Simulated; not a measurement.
# Hf2Ge2Te8, PBE: a self-consistent calculation at fixed positions

Program: an electronic-structure code (development build), plane waves with its own PAW datasets. The cell is strained, with displaced atoms. It was generated, and needn't be a real material.

## Input

Lengths are in Å, energies in eV and positions fractional. Keys for the starting density, mixing and convergence are left out.

```yaml
crystal:
  lattice:
    - [3.955433, -0.033512, 0.025757]
    - [2.044888, -8.017114, -0.137387]
    - [-0.071022, -0.206717, -11.316459]
  atoms:
    - { symbol: Hf, position: [0.654516, 0.707, 0.773272] }
    - { symbol: Hf, position: [0.36557, 0.306068, 0.266732] }
    - { symbol: Ge, position: [0.242164, 0.547415, 0.470232] }
    - { symbol: Ge, position: [0.731978, 0.456129, 0.96007] }
    - { symbol: Te, position: [0.014135, 0.976873, 0.73365] }
    - { symbol: Te, position: [0.97102, 0.025355, 0.24959] }
    - { symbol: Te, position: [0.084213, 0.790293, 0.956724] }
    - { symbol: Te, position: [0.899673, 0.190683, 0.450989] }
    - { symbol: Te, position: [0.282647, 0.450349, 0.698052] }
    - { symbol: Te, position: [0.679971, 0.550638, 0.19887] }
    - { symbol: Te, position: [0.345339, 0.252303, 0.998772] }
    - { symbol: Te, position: [0.651966, 0.757586, 0.486541] }
kpoints:
  mp_grid: { grid: [5, 3, 2], shift: [0.0, 0.5, 0.0] }
magnetization:
  spin_polarized: false
scf:
  occupations: { method: fermi_dirac }
  lower_state_search: "off"
hamiltonian:
  pseudopotentials: { kind: paw }
  xc: pbe
basis:
  ecutwfc: 420
```

## Result

- Free energy: -95877.1070 eV per cell, -7989.7589 eV per atom (its zero depends on the PAW datasets)
- Energy extrapolated to zero smearing: -95877.0902 eV per cell
- Valence electrons: 208
- k-points at the start of the run: 16
- Spin: not polarised

Electrons near each atom are the smooth valence density's integral over a sphere (radii in Å: Hf 1.40, Ge 1.40, Te 1.40). The spheres may overlap, only waves up to 11 Å⁻¹ are summed, and the values aren't ionic charges.

| Atom | Electrons |
|---|---|
| Hf 1 | 23.85 |
| Hf 2 | 23.90 |
| Ge 3 | 12.90 |
| Ge 4 | 12.89 |
| Te 5 | 14.07 |
| Te 6 | 14.13 |
| Te 7 | 14.10 |
| Te 8 | 14.14 |
| Te 9 | 14.16 |
| Te 10 | 14.20 |
| Te 11 | 14.20 |
| Te 12 | 14.17 |

Long-wave Fourier components of the smooth valence density, as the integral over the cell of the density times exp(-iG·r), in electrons:

| h k l | d, Å | Re | Im |
|---|---|---|---|
| 0 0 1 | 11.310 | -0.56 | -1.09 |
| 0 1 0 | 7.995 | -29.4 | 1.30 |
| 0 1 1 | 6.646 | -48.8 | -0.97 |
| 0 1 -1 | 6.417 | 41.2 | -1.73 |
| 0 0 2 | 5.655 | -20.8 | 19.9 |
| 0 1 2 | 4.700 | -8.69 | 4.58 |
| 0 1 -2 | 4.538 | -3.53 | -2.24 |
| 0 2 0 | 3.998 | -15.1 | 1.07 |
| 1 1 0 | 3.855 | 5.76 | 6.11 |
| 1 0 0 | 3.824 | -4.28 | 2.53 |
| 0 2 1 | 3.814 | -6.14 | 15.4 |
| 0 0 3 | 3.770 | 1.15 | -0.13 |
| 0 2 -1 | 3.726 | -1.08 | 15.9 |
| 1 1 -1 | 3.653 | -11.6 | -0.28 |

This state isn't known to be the ground state.
